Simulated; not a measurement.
# GdGe2Rh2, r2SCAN +U: a self-consistent calculation at fixed positions

Program: an electronic-structure code (development build), plane waves with its own PAW datasets. The cell is a known structure type with other elements put in, at an estimated volume. It was generated, and needn't be a real material.

## Input

Lengths are in Å, energies in eV and positions fractional. Keys for the starting density, mixing and convergence are left out.

```yaml
crystal:
  lattice:
    - [0.0, 4.20296046, 0.0]
    - [4.20296046, 0.0, 0.0]
    - [2.10148023, 2.10148023, -5.22783466]
  atoms:
    - { symbol: Gd, position: [0.0, 0.0, 0.0] }
    - { symbol: Ge, position: [0.378, 0.378, 0.244] }
    - { symbol: Ge, position: [0.622, 0.622, 0.756] }
    - { symbol: Rh, position: [0.75, 0.25, 0.5] }
    - { symbol: Rh, position: [0.25, 0.75, 0.5] }
kpoints:
  mp_grid: { grid: [5, 5, 4], shift: [0.0, 0.0, 0.0] }
magnetization:
  spin_polarized: true
scf:
  occupations: { method: tetrahedron }
hamiltonian:
  pseudopotentials: { kind: paw }
  xc: r2scan
  hubbard:
    projectors: all-electron-ortho-atomic
    sites:
      - { species: Gd, l: f, u_eff: 2.58 }
      - { species: Rh, l: d, u_eff: 3.76 }
basis:
  ecutwfc: 500
```

## Result

- Free energy: -30782.2783 eV per cell, -6156.4557 eV per atom (its zero depends on the PAW datasets)
- Valence electrons: 80
- k-points at the start of the run: 33
- Spin: collinear
- Total spin moment of the cell: about 7.6 μB

Electrons near each atom are the smooth valence density's integral over a sphere (radii in Å: Gd 1.40, Ge 1.40, Rh 1.40). The spheres may overlap, only waves up to 11 Å⁻¹ are summed, and the values aren't ionic charges. The spin moments are the program's own, from other spheres that don't overlap.

| Atom | Electrons | Spin moment, μB |
|---|---|---|
| Gd 1 | 15.53 | 7.17 |
| Ge 2 | 13.29 | -0.01 |
| Ge 3 | 13.29 | -0.01 |
| Rh 4 | 16.52 | 0.12 |
| Rh 5 | 16.52 | 0.12 |

Long-wave Fourier components of the smooth valence density, as its integral over the cell times exp(-iG·r), in electrons:

| h k l | d, Å | Re | Im |
|---|---|---|---|
| 0 0 1 | 5.228 | -13.7 | 0.00 |
| 0 1 0 | 3.900 | -3.35 | 0.00 |
| 0 1 1 | 3.900 | -3.35 | 0.00 |
| 1 0 0 | 3.900 | -3.35 | 0.00 |
| 1 0 1 | 3.900 | -3.35 | 0.00 |
| 1 1 1 | 2.972 | 7.97 | 0.00 |
| 1 -1 0 | 2.972 | 7.97 | 0.00 |
| 0 1 2 | 2.683 | 21.3 | 0.00 |
| 0 1 -1 | 2.683 | 21.3 | 0.00 |
| 1 0 2 | 2.683 | 21.3 | 0.00 |
| 1 0 -1 | 2.683 | 21.3 | 0.00 |
| 0 0 2 | 2.614 | 10.1 | 0.00 |
| 1 1 0 | 2.584 | 28.3 | 0.00 |
| 1 1 2 | 2.584 | 28.3 | 0.00 |

This state isn't known to be the ground state.
